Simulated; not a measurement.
# Se4TmIn2, PBE: a self-consistent calculation at fixed positions

Program: an electronic-structure code (development build), plane waves with its own PAW datasets. The cell is a known structure type with other elements put in, then strained and with its atoms displaced. It was generated, and needn't be a real material.

## Input

Lengths are in Å, energies in eV and positions fractional. Keys for the starting density, mixing and convergence are left out.

```yaml
crystal:
  lattice:
    - [0.064186, 5.677894, 0.023058]
    - [5.913408, 0.064186, -0.119519]
    - [3.111136, 2.847438, -5.858004]
  atoms:
    - { symbol: Se, position: [0.360384, 0.427096, 0.736328] }
    - { symbol: Se, position: [0.602995, 0.096216, 0.272211] }
    - { symbol: Se, position: [0.926813, 0.884821, 0.72547] }
    - { symbol: Se, position: [0.126322, 0.611461, 0.277853] }
    - { symbol: Tm, position: [0.970156, 0.996943, 0.032419] }
    - { symbol: In, position: [0.739861, 0.240145, 0.490863] }
    - { symbol: In, position: [0.53889, 0.510854, 0.994337] }
kpoints:
  mp_grid: { grid: [4, 4, 3], shift: [0.0, 0.0, 0.5] }
magnetization:
  spin_polarized: false
scf:
  occupations: { method: fermi_dirac }
  lower_state_search: "off"
hamiltonian:
  pseudopotentials: { kind: paw }
  xc: pbe
basis:
  ecutwfc: 420
```

## Result

- Free energy: -45987.8156 eV per cell, -6569.6879 eV per atom (its zero depends on the PAW datasets)
- Energy extrapolated to zero smearing: -45987.6292 eV per cell
- Valence electrons: 113
- k-points at the start of the run: 26
- Spin: not polarised

Electrons near each atom are the smooth valence density's integral over a sphere (radii in Å: Se 1.40, Tm 1.40, In 1.40). The spheres may overlap, only waves up to 11 Å⁻¹ are summed, and the values aren't ionic charges.

| Atom | Electrons |
|---|---|
| Se 1 | 15.03 |
| Se 2 | 15.35 |
| Se 3 | 15.14 |
| Se 4 | 15.16 |
| Tm 5 | 21.21 |
| In 6 | 11.56 |
| In 7 | 11.53 |

Long-wave Fourier components of the smooth valence density, as its integral over the cell times exp(-iG·r), in electrons:

| h k l | d, Å | Re | Im |
|---|---|---|---|
| 0 0 1 | 5.806 | 11.9 | -4.18 |
| 0 1 1 | 5.356 | 5.51 | 2.76 |
| 0 1 0 | 5.180 | 8.67 | -5.17 |
| 1 0 0 | 5.118 | 10.8 | 10.4 |
| 1 0 1 | 5.082 | 12.5 | -3.12 |
| 1 1 1 | 4.140 | 18.4 | 1.73 |
| 1 -1 0 | 4.048 | 16.3 | 5.02 |
| 1 1 2 | 3.408 | 28.4 | -50.2 |
| 1 -1 -1 | 3.376 | 33.2 | -41.4 |
| 1 1 0 | 3.336 | 34.9 | 46.9 |
| 0 1 2 | 3.301 | 10.5 | -18.4 |
| 1 -1 1 | 3.268 | 33.4 | 42.9 |
| 1 0 -1 | 3.211 | 4.06 | -2.89 |
| 1 0 2 | 3.185 | 6.48 | 8.59 |

This state isn't known to be the ground state.
